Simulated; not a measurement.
# PZr, r2SCAN: a self-consistent calculation at fixed positions

Program: an electronic-structure code (development build), plane waves with its own PAW datasets. The cell is a known structure type with other elements put in, at an estimated volume. It was generated, and needn't be a real material.

## Input

Lengths are in Å, energies in eV and positions fractional. Keys for the starting density, mixing and convergence are left out.

```yaml
crystal:
  lattice:
    - [3.341686, 0.0, 0.0]
    - [0.0, 3.341686, 0.0]
    - [0.0, 0.0, 3.341686]
  atoms:
    - { symbol: P, position: [0.0, 0.0, 0.0] }
    - { symbol: Zr, position: [0.5, 0.5, 0.5] }
kpoints:
  mp_grid: { grid: [5, 5, 5], shift: [0.0, 0.0, 0.0] }
magnetization:
  spin_polarized: false
scf:
  occupations: { method: tetrahedron }
  lower_state_search: "off"
hamiltonian:
  pseudopotentials: { kind: paw }
  xc: r2scan
basis:
  ecutwfc: 500
```

## Result

- Free energy: -4956.1240 eV per cell, -2478.0620 eV per atom (its zero depends on the PAW datasets)
- Valence electrons: 17
- k-points at the start of the run: 10
- Spin: not polarised

Electrons near each atom are the smooth valence density's integral over a sphere (radii in Å: P 1.39, Zr 1.40). The spheres may overlap, only waves up to 11 Å⁻¹ are summed, and the values aren't ionic charges.

| Atom | Electrons |
|---|---|
| P 1 | 4.61 |
| Zr 2 | 9.94 |

Long-wave Fourier components of the smooth valence density, as the integral over the cell of the density times exp(-iG·r), in electrons:

| h k l | d, Å | Re | Im |
|---|---|---|---|
| 0 0 1 | 3.342 | -4.35 | 0.00 |
| 0 1 0 | 3.342 | -4.35 | 0.00 |
| 1 0 0 | 3.342 | -4.35 | 0.00 |
| 0 1 1 | 2.363 | 5.08 | 0.00 |
| 0 1 -1 | 2.363 | 5.08 | 0.00 |
| 1 0 1 | 2.363 | 5.08 | 0.00 |
| 1 0 -1 | 2.363 | 5.08 | 0.00 |
| 1 1 0 | 2.363 | 5.08 | 0.00 |
| 1 -1 0 | 2.363 | 5.08 | 0.00 |
| 1 1 1 | 1.929 | -2.76 | 0.00 |
| 1 1 -1 | 1.929 | -2.76 | 0.00 |
| 1 -1 1 | 1.929 | -2.76 | 0.00 |
| 1 -1 -1 | 1.929 | -2.76 | 0.00 |
| 0 0 2 | 1.671 | 1.98 | 0.00 |

This state isn't known to be the ground state.
